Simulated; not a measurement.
# In2Se3, PBE with spin-orbit coupling: a self-consistent calculation at fixed positions

Program: an electronic-structure code (development build), plane waves with its own PAW datasets. The cell matches entry 1528775 of the Crystallography Open Database, at 0.978 times its volume per atom.

## Input

Lengths are in Å, energies in eV and positions fractional. Keys for the starting density, mixing and convergence are left out.

```yaml
crystal:
  lattice:
    - [2.010069, 3.481538, 0.0]
    - [-2.010069, 3.481538, 0.0]
    - [-2.010069, 1.160509, 9.519288]
  atoms:
    - { symbol: In, position: [0.718, 0.564, 0.154] }
    - { symbol: Se, position: [0.818, 0.364, 0.454] }
    - { symbol: Se, position: [0.525, 0.95, 0.575] }
    - { symbol: In, position: [0.242, 0.516, 0.726] }
    - { symbol: Se, position: [0.0, 0.0, 0.0] }
kpoints:
  mp_grid: { grid: [5, 5, 2], shift: [0.0, 0.5, 0.0] }
magnetization:
  noncollinear: true
  spin_orbit: true
scf:
  occupations: { method: fermi_dirac }
hamiltonian:
  pseudopotentials: { kind: paw_fr }
  xc: pbe
basis:
  ecutwfc: 420
```

## Result

- Free energy: -27606.8779 eV per cell, -5521.3756 eV per atom (its zero depends on the PAW datasets)
- Energy extrapolated to zero smearing: -27606.8287 eV per cell
- Valence electrons: 74
- k-points at the start of the run: 18
- Spin: spinor wavefunctions, with every site's spin moment under 0.01 μB

Electrons near each atom are the smooth valence density's integral over a sphere (radii in Å: In 1.40, Se 1.40). The spheres may overlap, only waves up to 11 Å⁻¹ are summed, and the values aren't ionic charges.

| Atom | Electrons |
|---|---|
| In 1 | 11.36 |
| Se 2 | 14.95 |
| Se 3 | 15.10 |
| In 4 | 11.38 |
| Se 5 | 14.92 |

Long-wave Fourier components of the smooth valence density, as its integral over the cell times exp(-iG·r), in electrons:

| h k l | d, Å | Re | Im |
|---|---|---|---|
| 0 0 1 | 9.519 | -7.91 | 4.59 |
| 0 0 2 | 4.760 | 19.4 | -15.9 |
| 0 1 1 | 3.456 | 3.84 | 12.4 |
| 1 0 0 | 3.456 | 3.84 | 12.4 |
| 1 1 0 | 3.456 | 3.84 | -12.4 |
| 1 0 -1 | 3.382 | -0.75 | -1.05 |
| 0 1 0 | 3.382 | -0.74 | -1.05 |
| 1 1 1 | 3.382 | -0.75 | 1.05 |
| 0 0 3 | 3.173 | -1.79 | -6.54 |
| 0 1 2 | 3.129 | 31.7 | -10.4 |
| 1 0 1 | 3.129 | 31.7 | -10.5 |
| 1 1 -1 | 3.129 | 31.7 | 10.5 |
| 0 1 -1 | 2.973 | 7.85 | 1.36 |
| 1 0 -2 | 2.973 | 7.86 | 1.35 |

This state isn't known to be the ground state.
